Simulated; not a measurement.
# Ge2BK4, a composed functional: a self-consistent calculation at fixed positions

Program: an electronic-structure code (development build), plane waves with its own PAW datasets. The cell is a known structure type with other elements put in, at an estimated volume. It was generated, and needn't be a real material.

## Input

Lengths are in Å, energies in eV and positions fractional. Keys for the starting density, mixing and convergence are left out.

```yaml
crystal:
  lattice:
    - [5.792829, 0.0, 0.0]
    - [-2.896414, 5.016746, 0.0]
    - [-2.896414, 1.672249, 7.930927]
  atoms:
    - { symbol: Ge, position: [0.40695, 0.59305, 0.22085] }
    - { symbol: Ge, position: [0.26645, 0.73355, 0.79935] }
    - { symbol: B, position: [0.1244, 0.8756, 0.3732] }
    - { symbol: K, position: [0.836, 0.164, 0.508] }
    - { symbol: K, position: [0.7006, 0.2994, 0.1018] }
    - { symbol: K, position: [0.9967, 0.0033, 0.9901] }
    - { symbol: K, position: [0.541, 0.459, 0.623] }
kpoints:
  mp_grid: { grid: [4, 4, 3], shift: [0.5, 0.5, 0.5] }
magnetization:
  spin_polarized: false
scf:
  occupations: { method: fermi_dirac, width: 0.0161 }
  lower_state_search: "off"
hamiltonian:
  pseudopotentials: { kind: paw }
  xc: { exchange: { b88: 0.41, rpw86: 0.59 }, correlation: lyp }
basis:
  ecutwfc: 420
```

## Result

- Free energy: -14994.9054 eV per cell, -2142.1293 eV per atom (its zero depends on the PAW datasets)
- Energy extrapolated to zero smearing: -14994.9004 eV per cell
- Valence electrons: 67
- k-points at the start of the run: 16
- Spin: not polarised

Electrons near each atom are the smooth valence density's integral over a sphere (radii in Å: Ge 1.40, B 1.15, K 1.40). The spheres may overlap, only waves up to 11 Å⁻¹ are summed, and the values aren't ionic charges.

| Atom | Electrons |
|---|---|
| Ge 1 | 12.57 |
| Ge 2 | 12.58 |
| B 3 | 2.04 |
| K 4 | 7.83 |
| K 5 | 7.84 |
| K 6 | 7.87 |
| K 7 | 7.87 |

Long-wave Fourier components of the smooth valence density, as its integral over the cell times exp(-iG·r), in electrons:

| h k l | d, Å | Re | Im |
|---|---|---|---|
| 0 0 1 | 7.931 | 5.23 | -0.61 |
| 0 1 0 | 4.909 | -7.98 | 5.95 |
| 1 0 0 | 4.909 | -7.98 | -5.95 |
| 1 -1 -1 | 4.909 | -7.98 | 5.96 |
| 0 1 1 | 4.622 | -3.00 | 10.1 |
| 1 0 -1 | 4.622 | -3.00 | -10.1 |
| 1 -1 0 | 4.622 | -2.99 | 10.1 |
| 0 0 2 | 3.966 | -5.47 | -7.41 |
| 0 1 -1 | 3.835 | 8.36 | 0.54 |
| 1 0 1 | 3.835 | 8.36 | -0.54 |
| 1 -1 -2 | 3.835 | 8.36 | 0.53 |
| 0 1 2 | 3.453 | 4.67 | -9.20 |
| 1 0 -2 | 3.453 | 4.67 | 9.20 |
| 1 -1 1 | 3.453 | 4.67 | -9.20 |

This state isn't known to be the ground state.
